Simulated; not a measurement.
# C3OH4, HSE06: a self-consistent calculation at fixed positions

Program: an electronic-structure code (development build), plane waves with its own PAW datasets. The system is an isolated atom, molecule or cluster in a periodic box.

## Input

Lengths are in Å, energies in eV and positions fractional. Keys for the starting density, mixing and convergence are left out.

```yaml
crystal:
  lattice:
    - [12.382231, 0.0, 0.0]
    - [0.0, 12.694464, 0.0]
    - [0.0, 0.0, 16.022422]
  atoms:
    - { symbol: C, position: [0.512879561, 0.494526012, 0.533101907] }
    - { symbol: C, position: [0.483565036, 0.49004414, 0.627564779] }
    - { symbol: C, position: [0.523986057, 0.4906655, 0.456969778] }
    - { symbol: O, position: [0.550654998, 0.491989204, 0.375201994] }
    - { symbol: H, position: [0.442554477, 0.431669412, 0.642950641] }
    - { symbol: H, position: [0.447283345, 0.568330588, 0.645717013] }
    - { symbol: H, position: [0.557445523, 0.497199324, 0.657991057] }
    - { symbol: H, position: [0.487053474, 0.517517521, 0.342008943] }
kpoints:
  mp_grid: { grid: [1, 1, 1], shift: [0, 0, 0] }
magnetization:
  spin_polarized: false
scf:
  occupations: { method: cold, width: 0.019 }
hamiltonian:
  pseudopotentials: { kind: paw }
  xc: hse06
basis:
  ecutwfc: 420
```

## Result

- Free energy: -1380.0580 eV per cell, -172.5072 eV per atom (its zero depends on the PAW datasets)
- Valence electrons: 22
- k-points at the start of the run: 1
- Spin: not polarised

Electrons near each atom are the smooth valence density's integral over a sphere (radii in Å: C 1.06, O 0.95, H 0.66). The spheres may overlap, only waves up to 11 Å⁻¹ are summed, and the values aren't ionic charges.

| Atom | Electrons |
|---|---|
| C 1 | 4.44 |
| C 2 | 4.74 |
| C 3 | 4.78 |
| O 4 | 5.97 |
| H 5 | 1.10 |
| H 6 | 0.83 |
| H 7 | 0.94 |
| H 8 | 0.95 |

Long-wave Fourier components of the smooth valence density, as its integral over the cell times exp(-iG·r), in electrons:

| h k l | d, Å | Re | Im |
|---|---|---|---|
| 0 0 1 | 16.022 | -16.9 | -0.06 |
| 0 1 0 | 12.694 | -21.2 | -0.86 |
| 1 0 0 | 12.382 | -20.8 | 2.08 |
| 0 1 1 | 9.950 | 16.3 | 0.90 |
| 0 1 -1 | 9.950 | 16.3 | 0.49 |
| 1 0 1 | 9.797 | 17.9 | -1.68 |
| 1 0 -1 | 9.797 | 14.1 | -1.69 |
| 1 1 0 | 8.864 | 20.1 | -1.26 |
| 1 -1 0 | 8.864 | 19.9 | -2.89 |
| 0 0 2 | 8.011 | 5.53 | 0.62 |
| 1 1 1 | 7.756 | -17.4 | 0.79 |
| 1 1 -1 | 7.756 | -13.7 | 1.23 |
| 1 -1 1 | 7.756 | -17.2 | 2.28 |
| 1 -1 -1 | 7.756 | -13.6 | 2.38 |

This state isn't known to be the ground state.
